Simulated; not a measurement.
# CdMgC2O6, r2SCAN: a self-consistent calculation at fixed positions

Program: an electronic-structure code (development build), plane waves with its own PAW datasets. The cell is a slab in vacuum. It was generated, and needn't be a real material.

## Input

Lengths are in Å, energies in eV and positions fractional. Keys for the starting density, mixing and convergence are left out.

```yaml
crystal:
  lattice:
    - [5.903342, 0.0, 0.0]
    - [-1.971453, 4.420262, 0.0]
    - [0.0, 0.0, 20.03890518]
  atoms:
    - { symbol: Cd, position: [0.9911, 0.066686, 0.42417487] }
    - { symbol: Mg, position: [0.375321, 0.73966, 0.51890531] }
    - { symbol: C, position: [0.6807, 0.39376, 0.4637262] }
    - { symbol: C, position: [0.071588, 0.087752, 0.57074284] }
    - { symbol: O, position: [0.653578, 0.10816, 0.57582513] }
    - { symbol: O, position: [0.663735, 0.671945, 0.56744881] }
    - { symbol: O, position: [0.753146, 0.925794, 0.48770289] }
    - { symbol: O, position: [0.116257, 0.385276, 0.46595019] }
    - { symbol: O, position: [0.071708, 0.804774, 0.47152527] }
    - { symbol: O, position: [0.011413, 0.568572, 0.55972078] }
kpoints:
  mp_grid: { grid: [4, 4, 1], shift: [0.5, 0.0, 0.0] }
magnetization:
  spin_polarized: false
scf:
  occupations: { method: fermi_dirac }
  lower_state_search: "off"
hamiltonian:
  pseudopotentials: { kind: paw }
  xc: r2scan
efield:
  axis: 3
  dipole_correction: true
  amplitude: -0.181
basis:
  ecutwfc: 500
```

## Result

- Free energy: -14070.1370 eV per cell, -1407.0137 eV per atom (its zero depends on the PAW datasets)
- Energy extrapolated to zero smearing: -14069.9762 eV per cell
- Valence electrons: 74
- k-points at the start of the run: 8
- Spin: not polarised

Electrons near each atom are the smooth valence density's integral over a sphere (radii in Å: Cd 1.40, Mg 1.40, C 1.06, O 0.95). The spheres may overlap, only waves up to 11 Å⁻¹ are summed, and the values aren't ionic charges.

| Atom | Electrons |
|---|---|
| Cd 1 | 20.54 |
| Mg 2 | 9.32 |
| C 3 | 2.80 |
| C 4 | 2.71 |
| O 5 | 5.24 |
| O 6 | 5.25 |
| O 7 | 5.59 |
| O 8 | 5.83 |
| O 9 | 5.60 |
| O 10 | 5.28 |

Long-wave Fourier components of the smooth valence density, as its integral over the cell times exp(-iG·r), in electrons:

| h k l | d, Å | Re | Im |
|---|---|---|---|
| 0 0 1 | 20.039 | -68.7 | -2.36 |
| 0 0 2 | 10.020 | 54.2 | 4.19 |
| 0 0 3 | 6.680 | -34.3 | -5.19 |
| 1 0 0 | 5.391 | 21.3 | 4.65 |
| 1 0 1 | 5.206 | -21.3 | -13.2 |
| 1 0 -1 | 5.206 | -16.7 | 5.56 |
| 0 0 4 | 5.010 | 13.9 | 5.29 |
| 1 0 2 | 4.748 | 17.0 | 18.1 |
| 1 0 -2 | 4.748 | 9.06 | -15.0 |
| 0 1 0 | 4.420 | 13.6 | 5.50 |
| 1 -1 0 | 4.411 | 7.59 | 15.5 |
| 0 1 1 | 4.316 | -16.4 | -12.1 |
| 0 1 -1 | 4.316 | -7.27 | -0.22 |
| 1 -1 1 | 4.308 | -3.85 | -22.3 |

This state isn't known to be the ground state.
